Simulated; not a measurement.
# Fe2Na2In2, LDA +U: a self-consistent calculation at fixed positions

Program: an electronic-structure code (development build), plane waves with its own PAW datasets. The cell is a known structure type with other elements put in, at an estimated volume. It was generated, and needn't be a real material.

## Input

Lengths are in Å, energies in eV and positions fractional. Keys for the starting density, mixing and convergence are left out.

```yaml
crystal:
  lattice:
    - [4.51855388, 0.0, 0.0]
    - [0.0, 4.51855388, 0.0]
    - [0.0, 0.0, 7.41924648]
  atoms:
    - { symbol: Fe, position: [0.0, 0.0, 0.0] }
    - { symbol: Fe, position: [0.5, 0.5, 0.0] }
    - { symbol: Na, position: [0.5, 0.0, 0.63839] }
    - { symbol: Na, position: [0.0, 0.5, 0.36161] }
    - { symbol: In, position: [0.5, 0.0, 0.22429] }
    - { symbol: In, position: [0.0, 0.5, 0.77571] }
kpoints:
  mp_grid: { grid: [4, 4, 3], shift: [0.5, 0.5, 0.0] }
magnetization:
  spin_polarized: true
  magnetic_field: -3.06
scf:
  occupations: { method: fermi_dirac, width: 0.0418 }
hamiltonian:
  pseudopotentials: { kind: paw }
  xc: lda
  hubbard:
    projectors: all-electron-ortho-atomic
    sites: [{ species: Fe, l: d, u_eff: 2.33 }]
basis:
  ecutwfc: 420
```

## Result

- Free energy: -22681.4551 eV per cell, -3780.2425 eV per atom (its zero depends on the PAW datasets)
- Energy extrapolated to zero smearing: -22681.4455 eV per cell
- Valence electrons: 76
- k-points at the start of the run: 24 (the crystal's symmetry wasn't imposed)
- Spin: collinear
- Total spin moment of the cell: about -5.8 μB

Electrons near each atom are the smooth valence density's integral over a sphere (radii in Å: Fe 1.40, Na 1.40, In 1.40). The spheres may overlap, only waves up to 11 Å⁻¹ are summed, and the values aren't ionic charges. The spin moments are the program's own, from other spheres that don't overlap.

| Atom | Electrons | Spin moment, μB |
|---|---|---|
| Fe 1 | 15.11 | -3.00 |
| Fe 2 | 15.11 | -3.00 |
| Na 3 | 8.25 | 0.02 |
| Na 4 | 8.25 | 0.02 |
| In 5 | 11.51 | 0.05 |
| In 6 | 11.51 | 0.05 |

Long-wave Fourier components of the smooth valence density, as its integral over the cell times exp(-iG·r), in electrons:

| h k l | d, Å | Re | Im |
|---|---|---|---|
| 0 0 1 | 7.419 | 23.0 | 0.00 |
| 0 1 1 | 3.859 | 0.00 | -6.88 |
| 0 1 -1 | 3.859 | 0.00 | 6.88 |
| 1 0 1 | 3.859 | 0.00 | 6.91 |
| 1 0 -1 | 3.859 | 0.00 | -6.89 |
| 0 0 2 | 3.710 | 5.93 | 0.00 |
| 1 1 0 | 3.195 | -5.99 | 0.00 |
| 1 -1 0 | 3.195 | -5.99 | 0.00 |
| 1 1 1 | 2.934 | 28.5 | 0.00 |
| 1 1 -1 | 2.934 | 28.6 | 0.00 |
| 1 -1 1 | 2.934 | 28.5 | 0.00 |
| 1 -1 -1 | 2.934 | 28.6 | 0.00 |
| 0 1 2 | 2.867 | 0.00 | -17.4 |
| 0 1 -2 | 2.867 | 0.00 | 17.4 |

This state isn't known to be the ground state.
